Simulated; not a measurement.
# Se4As4Y4, PBE: a self-consistent calculation at fixed positions

Program: an electronic-structure code (development build), plane waves with its own PAW datasets. The cell is a known structure type with other elements put in, then strained and with its atoms displaced. It was generated, and needn't be a real material.

## Input

Lengths are in Å, energies in eV and positions fractional. Keys for the starting density, mixing and convergence are left out.

```yaml
crystal:
  lattice:
    - [4.014401, -0.079444, -0.093599]
    - [-0.079454, 3.861794, -0.056861]
    - [-0.409227, -0.248574, 17.505214]
  atoms:
    - { symbol: Se, position: [0.209764, 0.738445, 0.178232] }
    - { symbol: Se, position: [0.263165, 0.71326, 0.6858] }
    - { symbol: Se, position: [0.748053, 0.232807, 0.812304] }
    - { symbol: Se, position: [0.660196, 0.21853, 0.307857] }
    - { symbol: As, position: [0.28292, 0.249987, 0.999302] }
    - { symbol: As, position: [0.250819, 0.201556, 0.493255] }
    - { symbol: As, position: [0.823007, 0.738914, 0.012168] }
    - { symbol: As, position: [0.701322, 0.718491, 0.50639] }
    - { symbol: "Y", position: [0.262686, 0.756807, 0.366089] }
    - { symbol: "Y", position: [0.304541, 0.725363, 0.850951] }
    - { symbol: "Y", position: [0.723672, 0.224923, 0.646753] }
    - { symbol: "Y", position: [0.747392, 0.250479, 0.145866] }
kpoints:
  mp_grid: { grid: [5, 5, 1], shift: [0.0, 0.0, 0.0] }
magnetization:
  spin_polarized: false
scf:
  occupations: { method: fermi_dirac }
  lower_state_search: "off"
hamiltonian:
  pseudopotentials: { kind: paw }
  xc: pbe
basis:
  ecutwfc: 420
```

## Result

- Free energy: -56711.3153 eV per cell, -4725.9429 eV per atom (its zero depends on the PAW datasets)
- Energy extrapolated to zero smearing: -56711.2778 eV per cell
- Valence electrons: 168
- k-points at the start of the run: 13
- Spin: not polarised

Electrons near each atom are the smooth valence density's integral over a sphere (radii in Å: Se 1.40, As 1.40, Y 1.40). The spheres may overlap, only waves up to 11 Å⁻¹ are summed, and the values aren't ionic charges.

| Atom | Electrons |
|---|---|
| Se 1 | 15.20 |
| Se 2 | 15.22 |
| Se 3 | 15.22 |
| Se 4 | 15.18 |
| As 5 | 13.94 |
| As 6 | 14.04 |
| As 7 | 13.95 |
| As 8 | 14.00 |
| Y 9 | 8.91 |
| Y 10 | 8.85 |
| Y 11 | 8.86 |
| Y 12 | 8.92 |

Long-wave Fourier components of the smooth valence density, as its integral over the cell times exp(-iG·r), in electrons:

| h k l | d, Å | Re | Im |
|---|---|---|---|
| 0 0 1 | 17.485 | 0.34 | -0.29 |
| 0 0 2 | 8.742 | 5.14 | -3.85 |
| 0 0 3 | 5.828 | -2.30 | -6.11 |
| 0 0 4 | 4.371 | 19.8 | -1.89 |
| 1 0 0 | 4.008 | -9.86 | -2.70 |
| 1 0 -1 | 3.948 | 11.2 | 1.48 |
| 1 0 1 | 3.867 | 8.98 | 0.64 |
| 0 1 0 | 3.858 | 0.71 | 0.19 |
| 0 1 -1 | 3.792 | -2.75 | 2.50 |
| 0 1 1 | 3.744 | -3.35 | -3.95 |
| 1 0 -2 | 3.711 | 9.89 | 5.16 |
| 1 0 2 | 3.580 | -2.19 | -11.0 |
| 0 1 -2 | 3.570 | -13.8 | -1.59 |
| 0 0 5 | 3.497 | 0.26 | -3.89 |

This state isn't known to be the ground state.
